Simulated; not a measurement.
# KO4ErTeSm2, PBE: a self-consistent calculation at fixed positions

Program: an electronic-structure code (development build), plane waves with its own PAW datasets. The cell is a stack of two films. It was generated, and needn't be a real material.

## Input

Lengths are in Å, energies in eV and positions fractional. Keys for the starting density, mixing and convergence are left out.

```yaml
crystal:
  lattice:
    - [6.748067, -0.002517, 0.003364]
    - [-0.447999, -3.633841, -0.000175]
    - [0.003459, -9.4e-05, 6.93878]
  atoms:
    - { symbol: K, position: [0.356408, 0.102448, 0.32764] }
    - { symbol: O, position: [0.134219, 0.99074, 0.041489] }
    - { symbol: O, position: [0.646114, 0.7477, 0.242071] }
    - { symbol: Er, position: [0.894439, 0.385576, 0.132979] }
    - { symbol: O, position: [0.899248, 0.814315, 0.878949] }
    - { symbol: O, position: [0.637368, 0.787508, 0.507181] }
    - { symbol: Te, position: [0.259493, 0.26422, 0.700159] }
    - { symbol: Sm, position: [0.553763, 0.776373, 0.884275] }
    - { symbol: Sm, position: [0.955374, 0.765233, 0.5033] }
kpoints:
  mp_grid: { grid: [3, 5, 3], shift: [0.5, 0.5, 0.0] }
magnetization:
  spin_polarized: false
scf:
  occupations: { method: fermi_dirac }
  lower_state_search: "off"
hamiltonian:
  pseudopotentials: { kind: paw }
  xc: pbe
basis:
  ecutwfc: 420
```

## Result

- Free energy: -39354.3248 eV per cell, -4372.7028 eV per atom (its zero depends on the PAW datasets)
- Energy extrapolated to zero smearing: -39353.3679 eV per cell
- Valence electrons: 103
- k-points at the start of the run: 23
- Spin: not polarised

Electrons near each atom are the smooth valence density's integral over a sphere (radii in Å: K 1.40, O 0.95, Er 1.40, Te 1.40, Sm 1.40). The spheres may overlap, only waves up to 11 Å⁻¹ are summed, and the values aren't ionic charges.

| Atom | Electrons |
|---|---|
| K 1 | 8.04 |
| O 2 | 5.47 |
| O 3 | 5.52 |
| Er 4 | 20.05 |
| O 5 | 5.52 |
| O 6 | 5.51 |
| Te 7 | 14.28 |
| Sm 8 | 13.77 |
| Sm 9 | 13.90 |

Long-wave Fourier components of the smooth valence density, as its integral over the cell times exp(-iG·r), in electrons:

| h k l | d, Å | Re | Im |
|---|---|---|---|
| 0 0 1 | 6.939 | 6.02 | -1.56 |
| 1 0 0 | 6.698 | 11.4 | 8.27 |
| 1 0 1 | 4.821 | 15.5 | -1.60 |
| 1 0 -1 | 4.817 | -12.0 | 17.8 |
| 0 1 0 | 3.634 | 2.19 | 9.75 |
| 0 0 2 | 3.469 | 2.11 | -6.53 |
| 1 -1 0 | 3.371 | 13.7 | -3.40 |
| 2 0 0 | 3.349 | 6.70 | 11.3 |
| 0 1 1 | 3.219 | -10.0 | -0.36 |
| 0 1 -1 | 3.219 | 1.11 | -10.3 |
| 1 0 2 | 3.082 | 11.5 | -11.0 |
| 1 0 -2 | 3.079 | 11.1 | 28.9 |
| 1 1 0 | 3.042 | -28.5 | -17.0 |
| 1 -1 1 | 3.033 | -18.4 | 28.4 |

This state isn't known to be the ground state.
